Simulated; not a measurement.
# Cu4F4, r2SCAN +U: a self-consistent calculation at fixed positions

Program: an electronic-structure code (development build), plane waves with its own PAW datasets. The cell is strained, with displaced atoms. It was generated, and needn't be a real material.

## Input

Lengths are in Å, energies in eV and positions fractional. Keys for the starting density, mixing and convergence are left out.

```yaml
crystal:
  lattice:
    - [-2.129878, 0.057966, 2.174975]
    - [2.266706, -4.292184, 2.195871]
    - [2.136604, 4.278014, 2.297633]
  atoms:
    - { symbol: Cu, position: [0.981, 0.996501, 0.997082] }
    - { symbol: Cu, position: [0.987309, 0.500024, 0.488076] }
    - { symbol: Cu, position: [0.512175, 0.998016, 0.496965] }
    - { symbol: Cu, position: [0.492079, 0.502819, 0.000552] }
    - { symbol: F, position: [0.000856, 0.112209, 0.375934] }
    - { symbol: F, position: [0.010605, 0.626903, 0.875451] }
    - { symbol: F, position: [0.501271, 0.124841, 0.875971] }
    - { symbol: F, position: [0.500361, 0.628063, 0.378587] }
kpoints:
  mp_grid: { grid: [6, 4, 4], shift: [0.0, 0.5, 0.5] }
magnetization:
  spin_polarized: true
scf:
  occupations: { method: fermi_dirac, width: 0.0533 }
hamiltonian:
  pseudopotentials: { kind: paw }
  xc: r2scan
  hubbard:
    projectors: all-electron-ortho-atomic
    sites: [{ species: Cu, l: d, u_eff: 4.18 }]
basis:
  ecutwfc: 500
```

## Result

- Free energy: -29755.8401 eV per cell, -3719.4800 eV per atom (its zero depends on the PAW datasets)
- Energy extrapolated to zero smearing: -29755.8358 eV per cell
- Valence electrons: 104
- k-points at the start of the run: 48
- Spin: collinear, with every site's spin moment under 0.01 μB

Electrons near each atom are the smooth valence density's integral over a sphere (radii in Å: Cu 1.40, F 0.96). The spheres may overlap, only waves up to 11 Å⁻¹ are summed, and the values aren't ionic charges.

| Atom | Electrons |
|---|---|
| Cu 1 | 19.57 |
| Cu 2 | 19.48 |
| Cu 3 | 19.77 |
| Cu 4 | 19.51 |
| F 5 | 6.89 |
| F 6 | 6.87 |
| F 7 | 6.87 |
| F 8 | 6.89 |

Long-wave Fourier components of the smooth valence density, as its integral over the cell times exp(-iG·r), in electrons:

| h k l | d, Å | Re | Im |
|---|---|---|---|
| 0 1 0 | 5.082 | 0.51 | 1.41 |
| 0 0 1 | 5.057 | -0.02 | -1.26 |
| 0 1 -1 | 4.283 | -0.46 | -0.85 |
| 0 1 1 | 3.145 | -0.05 | 0.98 |
| 1 0 0 | 3.042 | -0.10 | 3.00 |
| 1 0 1 | 2.653 | 0.26 | -1.93 |
| 1 -1 0 | 2.617 | 0.01 | 2.37 |
| 0 2 -1 | 2.605 | -0.60 | 1.40 |
| 1 1 0 | 2.603 | 0.40 | 2.66 |
| 0 1 -2 | 2.595 | 0.47 | 1.35 |
| 1 0 -1 | 2.563 | -0.26 | -0.86 |
| 0 2 0 | 2.541 | 54.6 | -19.2 |
| 0 0 2 | 2.529 | 54.2 | 22.5 |
| 1 -1 1 | 2.526 | 52.9 | -16.0 |

This state isn't known to be the ground state.
